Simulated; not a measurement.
# Rh4Si4Nb4, a composed functional: a self-consistent calculation at fixed positions

Program: an electronic-structure code (development build), plane waves with its own PAW datasets. The cell matches entry 1522283 of the Crystallography Open Database, at 0.975 times its volume per atom.

## Input

Lengths are in Å, energies in eV and positions fractional. Keys for the starting density, mixing and convergence are left out.

```yaml
crystal:
  lattice:
    - [6.322363, 0.0, 0.0]
    - [0.0, 3.711512, 0.0]
    - [0.0, 0.0, 7.221733]
  atoms:
    - { symbol: Rh, position: [0.1456, 0.25, 0.5617] }
    - { symbol: Rh, position: [0.3544, 0.75, 0.0617] }
    - { symbol: Rh, position: [0.6456, 0.25, 0.9383] }
    - { symbol: Rh, position: [0.8544, 0.75, 0.4383] }
    - { symbol: Si, position: [0.7693, 0.25, 0.6284] }
    - { symbol: Si, position: [0.7307, 0.75, 0.1284] }
    - { symbol: Si, position: [0.2693, 0.25, 0.8716] }
    - { symbol: Si, position: [0.2307, 0.75, 0.3716] }
    - { symbol: Nb, position: [0.0257, 0.25, 0.1735] }
    - { symbol: Nb, position: [0.4743, 0.75, 0.6735] }
    - { symbol: Nb, position: [0.5257, 0.25, 0.3265] }
    - { symbol: Nb, position: [0.9743, 0.75, 0.8265] }
kpoints:
  mp_grid: { grid: [3, 5, 3], shift: [0.0, 0.5, 0.0] }
magnetization:
  spin_polarized: false
scf:
  occupations: { method: fermi_dirac }
  lower_state_search: "off"
hamiltonian:
  pseudopotentials: { kind: paw }
  xc: { exchange: { pbe: 0.58, rpw86: 0.42 }, correlation: pbesol }
basis:
  ecutwfc: 420
```

## Result

- Free energy: -46606.9059 eV per cell, -3883.9088 eV per atom (its zero depends on the PAW datasets)
- Energy extrapolated to zero smearing: -46606.8277 eV per cell
- Valence electrons: 136
- k-points at the start of the run: 12
- Spin: not polarised

Electrons near each atom are the smooth valence density's integral over a sphere (radii in Å: Rh 1.40, Si 1.40, Nb 1.40). The spheres may overlap, only waves up to 11 Å⁻¹ are summed, and the values aren't ionic charges.

| Atom | Electrons |
|---|---|
| Rh 1 | 16.79 |
| Rh 2 | 16.79 |
| Rh 3 | 16.79 |
| Rh 4 | 16.79 |
| Si 5 | 4.25 |
| Si 6 | 4.25 |
| Si 7 | 4.25 |
| Si 8 | 4.25 |
| Nb 9 | 11.43 |
| Nb 10 | 11.43 |
| Nb 11 | 11.43 |
| Nb 12 | 11.43 |

Long-wave Fourier components of the smooth valence density, as its integral over the cell times exp(-iG·r), in electrons:

| h k l | d, Å | Re | Im |
|---|---|---|---|
| 1 0 1 | 4.757 | -14.5 | 0.00 |
| 1 0 -1 | 4.757 | -14.5 | 0.00 |
| 0 0 2 | 3.611 | 16.2 | 0.00 |
| 0 1 1 | 3.301 | -4.95 | 0.00 |
| 0 1 -1 | 3.301 | 4.95 | 0.00 |
| 2 0 0 | 3.161 | 10.7 | 0.00 |
| 1 0 2 | 3.135 | -23.4 | 0.00 |
| 1 0 -2 | 3.135 | 23.4 | 0.00 |
| 1 1 1 | 2.926 | 26.0 | 0.00 |
| 1 1 -1 | 2.926 | 26.0 | 0.00 |
| 1 -1 1 | 2.926 | -26.0 | 0.00 |
| 1 -1 -1 | 2.926 | -26.0 | 0.00 |
| 2 0 1 | 2.896 | 7.20 | 0.00 |
| 2 0 -1 | 2.896 | -7.20 | 0.00 |

This state isn't known to be the ground state.
